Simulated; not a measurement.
# Ce3YO4Cd2Se4, a composed functional: a self-consistent calculation at fixed positions

Program: an electronic-structure code (development build), plane waves with its own PAW datasets. The cell is a crystal's, with a point defect. It was generated, and needn't be a real material.

## Input

Lengths are in Å, energies in eV and positions fractional. Keys for the starting density, mixing and convergence are left out.

```yaml
crystal:
  lattice:
    - [4.126926, -0.100525, 0.022247]
    - [-0.100525, 4.198899, -0.021261]
    - [0.102346, -0.09781, 18.492599]
  atoms:
    - { symbol: Ce, position: [0.526633, 0.007655, 0.18598] }
    - { symbol: Ce, position: [0.508486, 0.98447, 0.684308] }
    - { symbol: "Y", position: [0.992785, 0.491202, 0.308042] }
    - { symbol: Ce, position: [0.975956, 0.486796, 0.815121] }
    - { symbol: O, position: [0.002219, 0.011562, 0.249265] }
    - { symbol: O, position: [0.524094, 0.510592, 0.753861] }
    - { symbol: O, position: [0.534277, 0.538826, 0.250688] }
    - { symbol: O, position: [0.018184, 0.988271, 0.753704] }
    - { symbol: Cd, position: [0.009255, 0.001368, 0.996968] }
    - { symbol: Cd, position: [0.50528, 0.475768, 0.498951] }
    - { symbol: Se, position: [0.987178, 0.495245, 0.596648] }
    - { symbol: Se, position: [0.01832, 0.51695, 0.096688] }
    - { symbol: Se, position: [0.507452, 0.983694, 0.911015] }
    - { symbol: Se, position: [0.489243, 0.007213, 0.406221] }
kpoints:
  mp_grid: { grid: [5, 4, 1], shift: [0.5, 0.5, 0.5] }
magnetization:
  spin_polarized: false
scf:
  occupations: { method: methfessel_paxton, width: 0.105 }
  lower_state_search: "off"
hamiltonian:
  pseudopotentials: { kind: paw }
  xc:
    exchange: { pbe: { weight: 1.0, kappa: 0.528, mu: 0.1023 } }
    correlation: pbesol
basis:
  ecutwfc: 420
```

## Result

- Free energy: -63381.0061 eV per cell, -4527.2147 eV per atom (its zero depends on the PAW datasets)
- Energy extrapolated to zero smearing: -63381.0058 eV per cell
- Valence electrons: 175
- k-points at the start of the run: 10
- Spin: not polarised

Electrons near each atom are the smooth valence density's integral over a sphere (radii in Å: Ce 1.40, Y 1.40, O 0.95, Cd 1.40, Se 1.40). The spheres may overlap, only waves up to 11 Å⁻¹ are summed, and the values aren't ionic charges.

| Atom | Electrons |
|---|---|
| Ce 1 | 9.30 |
| Ce 2 | 9.27 |
| Y 3 | 8.79 |
| Ce 4 | 9.34 |
| O 5 | 5.64 |
| O 6 | 5.65 |
| O 7 | 5.65 |
| O 8 | 5.62 |
| Cd 9 | 18.72 |
| Cd 10 | 18.68 |
| Se 11 | 14.97 |
| Se 12 | 14.94 |
| Se 13 | 15.01 |
| Se 14 | 14.93 |

Long-wave Fourier components of the smooth valence density, as its integral over the cell times exp(-iG·r), in electrons:

| h k l | d, Å | Re | Im |
|---|---|---|---|
| 0 0 1 | 18.491 | 1.24 | 0.46 |
| 0 0 2 | 9.245 | 8.58 | -0.39 |
| 0 0 3 | 6.164 | -0.36 | 2.08 |
| 0 0 4 | 4.623 | 16.1 | 3.31 |
| 0 1 0 | 4.195 | 0.31 | 0.17 |
| 1 0 0 | 4.123 | 0.12 | 3.06 |
| 0 1 -1 | 4.100 | 31.9 | 4.85 |
| 0 1 1 | 4.082 | 30.5 | 4.83 |
| 1 0 1 | 4.033 | 30.0 | -1.34 |
| 1 0 -1 | 4.015 | 32.6 | -2.00 |
| 0 1 -2 | 3.835 | 0.91 | -31.2 |
| 0 1 2 | 3.806 | 3.21 | 25.3 |
| 1 0 2 | 3.780 | -2.28 | -31.3 |
| 1 0 -2 | 3.751 | -2.24 | 24.0 |

This state isn't known to be the ground state.
